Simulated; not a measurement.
# Ba2BiSbO6, r2SCAN: a self-consistent calculation at fixed positions

Program: an electronic-structure code (development build), plane waves with its own PAW datasets. The cell is strained, with displaced atoms. It was generated, and needn't be a real material.

## Input

Lengths are in Å, energies in eV and positions fractional. Keys for the starting density, mixing and convergence are left out.

```yaml
crystal:
  lattice:
    - [-0.022097, 5.994874, -0.006774]
    - [3.002066, -3.013305, 4.237718]
    - [3.016724, 2.991028, -4.241229]
  atoms:
    - { symbol: Ba, position: [0.244632, 0.765825, 0.270359] }
    - { symbol: Ba, position: [0.736652, 0.21142, 0.734836] }
    - { symbol: Bi, position: [0.994769, 0.000109, 0.996828] }
    - { symbol: Sb, position: [0.506749, 0.500588, 0.493835] }
    - { symbol: O, position: [0.266494, 0.31684, 0.76761] }
    - { symbol: O, position: [0.728053, 0.684804, 0.220875] }
    - { symbol: O, position: [0.228715, 0.24171, 0.313067] }
    - { symbol: O, position: [0.29697, 0.751428, 0.695098] }
    - { symbol: O, position: [0.752226, 0.75034, 0.691535] }
    - { symbol: O, position: [0.706402, 0.244444, 0.287988] }
kpoints:
  mp_grid: { grid: [4, 4, 4], shift: [0.0, 0.0, 0.0] }
magnetization:
  spin_polarized: false
scf:
  occupations: { method: fermi_dirac, width: 0.0137 }
  lower_state_search: "off"
hamiltonian:
  pseudopotentials: { kind: paw }
  xc: r2scan
basis:
  ecutwfc: 500
```

## Result

- Free energy: -34256.9474 eV per cell, -3425.6947 eV per atom (its zero depends on the PAW datasets)
- Energy extrapolated to zero smearing: -34256.9474 eV per cell
- Valence electrons: 86
- k-points at the start of the run: 36
- Spin: not polarised

Electrons near each atom are the smooth valence density's integral over a sphere (radii in Å: Ba 1.40, Bi 1.40, Sb 1.40, O 0.95). The spheres may overlap, only waves up to 11 Å⁻¹ are summed, and the values aren't ionic charges.

| Atom | Electrons |
|---|---|
| Ba 1 | 7.37 |
| Ba 2 | 7.38 |
| Bi 3 | 12.69 |
| Sb 4 | 14.25 |
| O 5 | 5.75 |
| O 6 | 5.76 |
| O 7 | 5.75 |
| O 8 | 5.76 |
| O 9 | 5.81 |
| O 10 | 5.77 |

Long-wave Fourier components of the smooth valence density, as the integral over the cell of the density times exp(-iG·r), in electrons:

| h k l | d, Å | Re | Im |
|---|---|---|---|
| 0 0 1 | 4.918 | -7.52 | -0.23 |
| 1 -1 1 | 4.899 | -5.80 | 0.41 |
| 0 1 0 | 4.895 | -2.19 | 0.22 |
| 1 0 0 | 4.888 | -4.34 | 0.85 |
| 1 -1 0 | 4.263 | 20.8 | 0.92 |
| 0 1 -1 | 4.236 | 19.8 | -1.24 |
| 1 0 1 | 4.232 | 21.0 | 0.58 |
| 0 1 1 | 3.009 | 13.4 | 0.38 |
| 1 0 -1 | 3.008 | 14.7 | 1.18 |
| 1 -2 1 | 3.002 | 14.9 | -0.90 |
| 1 -1 2 | 3.001 | 16.0 | 0.42 |
| 2 -1 1 | 2.997 | 14.7 | 0.31 |
| 1 1 0 | 2.986 | 14.8 | -0.14 |
| 1 -1 -1 | 2.573 | 4.59 | 0.13 |

This state isn't known to be the ground state.
